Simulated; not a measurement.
# Cr2O2Br2, r2SCAN: a self-consistent calculation at fixed positions

Program: an electronic-structure code (development build), plane waves with its own PAW datasets. The cell is strained, with displaced atoms. It was generated, and needn't be a real material.

## Input

Lengths are in Å, energies in eV and positions fractional. Keys for the starting density, mixing and convergence are left out.

```yaml
crystal:
  lattice:
    - [3.964424, 0.028974, -0.14491]
    - [0.024242, 3.273408, 0.022477]
    - [-0.313603, 0.058139, 8.27276]
  atoms:
    - { symbol: Cr, position: [0.225752, 0.25809, 0.094474] }
    - { symbol: Cr, position: [0.737428, 0.755208, 0.894734] }
    - { symbol: O, position: [0.27034, 0.730635, 0.954242] }
    - { symbol: O, position: [0.764888, 0.21367, 0.035805] }
    - { symbol: Br, position: [0.251725, 0.736434, 0.330177] }
    - { symbol: Br, position: [0.771801, 0.226998, 0.688218] }
kpoints:
  mp_grid: { grid: [5, 6, 2], shift: [0.0, 0.5, 0.5] }
magnetization:
  spin_polarized: true
scf:
  occupations: { method: fermi_dirac }
hamiltonian:
  pseudopotentials: { kind: paw }
  xc: r2scan
basis:
  ecutwfc: 500
```

## Result

- Free energy: -13493.1406 eV per cell, -2248.8568 eV per atom (its zero depends on the PAW datasets)
- Energy extrapolated to zero smearing: -13493.1405 eV per cell
- Valence electrons: 54
- k-points at the start of the run: 30
- Spin: collinear
- Total spin moment of the cell: about 0.0 μB

Electrons near each atom are the smooth valence density's integral over a sphere (radii in Å: Cr 1.40, O 0.95, Br 1.40). The spheres may overlap, only waves up to 11 Å⁻¹ are summed, and the values aren't ionic charges. The spin moments are the program's own, from other spheres that don't overlap.

| Atom | Electrons | Spin moment, μB |
|---|---|---|
| Cr 1 | 13.69 | 2.31 |
| Cr 2 | 13.84 | -2.34 |
| O 3 | 5.77 | 0.01 |
| O 4 | 5.80 | 0.00 |
| Br 5 | 6.13 | -0.02 |
| Br 6 | 6.26 | 0.00 |

Long-wave Fourier components of the smooth valence density, as its integral over the cell times exp(-iG·r), in electrons:

| h k l | d, Å | Re | Im |
|---|---|---|---|
| 0 0 1 | 8.255 | 26.9 | 1.36 |
| 0 0 2 | 4.128 | 10.2 | 1.73 |
| 1 0 0 | 3.956 | 1.15 | 0.10 |
| 1 0 -1 | 3.676 | 16.8 | 1.34 |
| 1 0 1 | 3.468 | -15.4 | -0.98 |
| 0 1 0 | 3.273 | 0.54 | 0.12 |
| 0 1 1 | 3.058 | -7.61 | 0.03 |
| 0 1 -1 | 3.027 | 8.19 | -1.34 |
| 1 0 -2 | 2.969 | 8.79 | 1.42 |
| 1 0 2 | 2.755 | -8.82 | -3.85 |
| 0 0 3 | 2.752 | 5.32 | -0.79 |
| 0 1 2 | 2.583 | -22.7 | -1.28 |
| 0 1 -2 | 2.546 | 22.7 | -0.55 |
| 1 1 0 | 2.541 | -4.62 | -0.53 |

This state isn't known to be the ground state.
